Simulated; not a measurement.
# La2Se4VO2, PBE: a self-consistent calculation at fixed positions

Program: an electronic-structure code (development build), plane waves with its own PAW datasets. The cell is a crystal's, with a point defect. It was generated, and needn't be a real material.

## Input

Lengths are in Å, energies in eV and positions fractional. Keys for the starting density, mixing and convergence are left out.

```yaml
crystal:
  lattice:
    - [0.112868, 3.909043, -0.005747]
    - [5.838207, -1.784423, 0.022217]
    - [0.000549, 0.013297, -8.44834]
  atoms:
    - { symbol: La, position: [0.233436, 0.464585, 0.8004], spin: 0.0 }
    - { symbol: La, position: [0.749837, 0.526809, 0.18805], spin: 0.0 }
    - { symbol: Se, position: [0.947843, 0.915413, 0.803363], spin: 0.0 }
    - { symbol: Se, position: [0.044378, 0.093863, 0.209428], spin: 0.0 }
    - { symbol: Se, position: [0.631857, 0.277795, 0.535282], spin: 0.0 }
    - { symbol: Se, position: [0.358363, 0.711295, 0.459144], spin: 0.0 }
    - { symbol: V, position: [0.052148, 0.98469, 0.502522], spin: 2.0 }
    - { symbol: O, position: [0.651943, 0.313174, 0.940121], spin: 0.0 }
    - { symbol: O, position: [0.326027, 0.656151, 0.055082], spin: 0.0 }
kpoints:
  mp_grid: { grid: [5, 3, 2], shift: [0.5, 0.5, 0.0] }
magnetization:
  spin_polarized: true
scf:
  occupations: { method: gaussian, width: 0.1575 }
hamiltonian:
  pseudopotentials: { kind: paw }
  xc: pbe
basis:
  ecutwfc: 420
```

## Result

- Free energy: -38432.8151 eV per cell, -4270.3128 eV per atom (its zero depends on the PAW datasets)
- Energy extrapolated to zero smearing: -38432.7777 eV per cell
- Valence electrons: 111
- k-points at the start of the run: 16
- Spin: collinear
- Total spin moment of the cell: about 0.1 μB

Electrons near each atom are the smooth valence density's integral over a sphere (radii in Å: La 1.40, Se 1.40, V 1.40, O 0.95). The spheres may overlap, only waves up to 11 Å⁻¹ are summed, and the values aren't ionic charges. The spin moments are the program's own, from other spheres that don't overlap.

| Atom | Electrons | Spin moment, μB |
|---|---|---|
| La 1 | 8.22 | 0.00 |
| La 2 | 8.25 | 0.00 |
| Se 3 | 14.84 | -0.14 |
| Se 4 | 14.86 | -0.13 |
| Se 5 | 15.03 | -0.05 |
| Se 6 | 15.12 | -0.05 |
| V 7 | 12.09 | 0.69 |
| O 8 | 5.54 | -0.07 |
| O 9 | 5.58 | -0.05 |

Long-wave Fourier components of the smooth valence density, as its integral over the cell times exp(-iG·r), in electrons:

| h k l | d, Å | Re | Im |
|---|---|---|---|
| 0 0 1 | 8.448 | -15.1 | -0.28 |
| 0 1 0 | 5.887 | 8.37 | -0.79 |
| 0 1 -1 | 4.838 | -6.51 | -1.58 |
| 0 1 1 | 4.823 | -9.56 | -0.03 |
| 0 0 2 | 4.224 | 9.97 | 1.74 |
| 1 0 0 | 3.771 | 11.6 | -3.38 |
| 1 -1 0 | 3.643 | 13.5 | -2.40 |
| 1 0 1 | 3.446 | 3.65 | 3.77 |
| 1 0 -1 | 3.441 | 12.9 | 3.68 |
| 0 1 -2 | 3.438 | 2.48 | -0.22 |
| 0 1 2 | 3.427 | -18.5 | 3.27 |
| 1 -1 1 | 3.351 | 12.2 | 3.76 |
| 1 -1 -1 | 3.341 | 3.68 | 3.67 |
| 0 2 0 | 2.944 | 0.10 | -0.85 |

This state isn't known to be the ground state.
